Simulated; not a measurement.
# H8Si8Ga8Ca8, r2SCAN: a self-consistent calculation at fixed positions

Program: an electronic-structure code (development build), plane waves with its own PAW datasets. The cell is a slab in vacuum. It was generated, and needn't be a real material.

## Input

Lengths are in Å, energies in eV and positions fractional. Keys for the starting density, mixing and convergence are left out.

```yaml
crystal:
  lattice:
    - [4.030225, 0.0, 0.0]
    - [-1.943908, 3.437171, 0.0]
    - [0.0, 0.0, 52.25278936]
  atoms:
    - { symbol: H, position: [0.647797, 0.371143, 0.20654066] }
    - { symbol: H, position: [0.637823, 0.41794, 0.29268118] }
    - { symbol: H, position: [0.620313, 0.482359, 0.3846393] }
    - { symbol: H, position: [0.525776, 0.455089, 0.47600322] }
    - { symbol: H, position: [0.572844, 0.541457, 0.5623202] }
    - { symbol: H, position: [0.563901, 0.604316, 0.6538802] }
    - { symbol: H, position: [0.554495, 0.659934, 0.73997808] }
    - { symbol: H, position: [0.487416, 0.64603, 0.82934795] }
    - { symbol: Si, position: [0.361052, 0.662689, 0.16267074] }
    - { symbol: Si, position: [0.299155, 0.745114, 0.24923837] }
    - { symbol: Si, position: [0.265802, 0.747722, 0.33937806] }
    - { symbol: Si, position: [0.199769, 0.781801, 0.42741117] }
    - { symbol: Si, position: [0.228315, 0.85738, 0.51970945] }
    - { symbol: Si, position: [0.183921, 0.872206, 0.60988325] }
    - { symbol: Si, position: [0.195871, 0.972722, 0.69646537] }
    - { symbol: Si, position: [0.209048, 0.997291, 0.7830185] }
    - { symbol: Ga, position: [0.670733, 0.349462, 0.17103398] }
    - { symbol: Ga, position: [0.666994, 0.44198, 0.26135356] }
    - { symbol: Ga, position: [0.607055, 0.419756, 0.35025027] }
    - { symbol: Ga, position: [0.60482, 0.4986, 0.4393857] }
    - { symbol: Ga, position: [0.598737, 0.54826, 0.53152796] }
    - { symbol: Ga, position: [0.569909, 0.557343, 0.61878954] }
    - { symbol: Ga, position: [0.568724, 0.621467, 0.70998125] }
    - { symbol: Ga, position: [0.520017, 0.662315, 0.7975702] }
    - { symbol: Ca, position: [0.02092, 0.054791, 0.21241539] }
    - { symbol: Ca, position: [0.925764, 0.041414, 0.30005634] }
    - { symbol: Ca, position: [0.943599, 0.089146, 0.39323357] }
    - { symbol: Ca, position: [0.876083, 0.125811, 0.47933743] }
    - { symbol: Ca, position: [0.89132, 0.240596, 0.57071925] }
    - { symbol: Ca, position: [0.910395, 0.242893, 0.65888024] }
    - { symbol: Ca, position: [0.858549, 0.27727, 0.74687925] }
    - { symbol: Ca, position: [0.852011, 0.324555, 0.83732926] }
kpoints:
  mp_grid: { grid: [5, 5, 1], shift: [0.5, 0.5, 0.0] }
magnetization:
  spin_polarized: false
scf:
  occupations: { method: fermi_dirac, width: 0.12 }
  lower_state_search: "off"
hamiltonian:
  pseudopotentials: { kind: paw }
  xc: r2scan
efield:
  axis: 3
  dipole_correction: true
basis:
  ecutwfc: 500
```

## Result

- Free energy: -50144.9090 eV per cell, -1567.0284 eV per atom (its zero depends on the PAW datasets)
- Energy extrapolated to zero smearing: -50144.7828 eV per cell
- Valence electrons: 224
- k-points at the start of the run: 13
- Spin: not polarised

Electrons near each atom are the smooth valence density's integral over a sphere (radii in Å: H 0.66, Si 1.40, Ga 1.40, Ca 1.40). The spheres may overlap, only waves up to 11 Å⁻¹ are summed, and the values aren't ionic charges.

| Atom | Electrons |
|---|---|
| H 1 | 0.66 |
| H 2 | 0.72 |
| H 3 | 0.68 |
| H 4 | 0.66 |
| H 5 | 0.72 |
| H 6 | 0.68 |
| H 7 | 0.74 |
| H 8 | 0.70 |
| Si 9 | 3.36 |
| Si 10 | 3.50 |
| Si 11 | 3.47 |
| Si 12 | 3.61 |
| Si 13 | 3.46 |
| Si 14 | 3.58 |
| Si 15 | 3.49 |
| Si 16 | 3.46 |
| Ga 17 | 12.39 |
| Ga 18 | 12.49 |
| Ga 19 | 12.36 |
| Ga 20 | 12.37 |
| Ga 21 | 12.50 |
| Ga 22 | 12.43 |
| Ga 23 | 12.53 |
| Ga 24 | 12.41 |
| Ca 25 | 8.50 |
| Ca 26 | 8.46 |
| Ca 27 | 8.54 |
| Ca 28 | 8.44 |
| Ca 29 | 8.47 |
| Ca 30 | 8.51 |
| Ca 31 | 8.51 |
| Ca 32 | 8.38 |

Long-wave Fourier components of the smooth valence density, as its integral over the cell times exp(-iG·r), in electrons:

| h k l | d, Å | Re | Im |
|---|---|---|---|
| 0 0 1 | 52.253 | -77.9 | -0.33 |
| 0 0 2 | 26.126 | -49.7 | -1.62 |
| 0 0 3 | 17.418 | -14.3 | -0.55 |
| 0 0 4 | 13.063 | 11.2 | 1.06 |
| 0 0 5 | 10.451 | 21.7 | 1.44 |
| 0 0 6 | 8.709 | 10.9 | 1.53 |
| 0 0 7 | 7.465 | 3.50 | -0.22 |
| 0 0 8 | 6.532 | -12.8 | -3.27 |
| 0 0 9 | 5.806 | -16.5 | -2.95 |
| 0 0 10 | 5.225 | -10.7 | -6.98 |
| 0 0 11 | 4.750 | 32.4 | 28.6 |
| 0 0 12 | 4.354 | -5.33 | -14.0 |
| 0 0 13 | 4.019 | -0.59 | -9.92 |
| 0 0 14 | 3.732 | 0.42 | 0.78 |

This state isn't known to be the ground state.
